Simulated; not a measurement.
# Nb2S2F2Ca2, r2SCAN: a self-consistent calculation at fixed positions

Program: an electronic-structure code (development build), plane waves with its own PAW datasets. The cell is a known structure type with other elements put in, at an estimated volume. It was generated, and needn't be a real material.

## Input

Lengths are in Å, energies in eV and positions fractional. Keys for the starting density, mixing and convergence are left out.

```yaml
crystal:
  lattice:
    - [2.63403617, 2.63403617, 0.0]
    - [2.63403617, -2.63403617, 0.0]
    - [0.0, 0.0, -13.35692007]
  atoms:
    - { symbol: Nb, position: [0.25, 0.25, 0.0] }
    - { symbol: Nb, position: [0.75, 0.75, 0.0] }
    - { symbol: S, position: [0.25, 0.75, 0.9051] }
    - { symbol: S, position: [0.75, 0.25, 0.0949] }
    - { symbol: F, position: [0.25, 0.25, 0.5] }
    - { symbol: F, position: [0.75, 0.75, 0.5] }
    - { symbol: Ca, position: [0.25, 0.75, 0.5994] }
    - { symbol: Ca, position: [0.75, 0.25, 0.4006] }
kpoints:
  mp_grid: { grid: [5, 5, 2], shift: [0.0, 0.0, 0.5] }
magnetization:
  spin_polarized: false
scf:
  occupations: { method: fermi_dirac }
  lower_state_search: "off"
hamiltonian:
  pseudopotentials: { kind: paw }
  xc: r2scan
basis:
  ecutwfc: 500
```

## Result

- Free energy: -16207.0114 eV per cell, -2025.8764 eV per atom (its zero depends on the PAW datasets)
- Energy extrapolated to zero smearing: -16206.9380 eV per cell
- Valence electrons: 72
- k-points at the start of the run: 6
- Spin: not polarised

Electrons near each atom are the smooth valence density's integral over a sphere (radii in Å: Nb 1.40, S 1.32, F 0.96, Ca 1.40). The spheres may overlap, only waves up to 11 Å⁻¹ are summed, and the values aren't ionic charges.

| Atom | Electrons |
|---|---|
| Nb 1 | 12.42 |
| Nb 2 | 12.42 |
| S 3 | 6.13 |
| S 4 | 6.13 |
| F 5 | 6.79 |
| F 6 | 6.79 |
| Ca 7 | 8.44 |
| Ca 8 | 8.44 |

Long-wave Fourier components of the smooth valence density, as its integral over the cell times exp(-iG·r), in electrons:

| h k l | d, Å | Re | Im |
|---|---|---|---|
| 0 0 1 | 13.357 | 5.29 | 0.00 |
| 0 0 2 | 6.678 | 44.8 | 0.00 |
| 0 0 3 | 4.452 | 8.72 | 0.00 |
| 0 1 1 | 3.588 | -11.1 | 0.00 |
| 0 1 -1 | 3.588 | 11.1 | 0.00 |
| 1 0 1 | 3.588 | 11.1 | 0.00 |
| 1 0 -1 | 3.588 | -11.1 | 0.00 |
| 0 0 4 | 3.339 | 13.0 | 0.00 |
| 0 1 2 | 3.253 | 5.65 | 0.00 |
| 0 1 -2 | 3.253 | -5.65 | 0.00 |
| 1 0 2 | 3.253 | -5.65 | 0.00 |
| 1 0 -2 | 3.253 | 5.65 | 0.00 |
| 0 1 3 | 2.857 | -15.1 | 0.00 |
| 0 1 -3 | 2.857 | 15.1 | 0.00 |

This state isn't known to be the ground state.
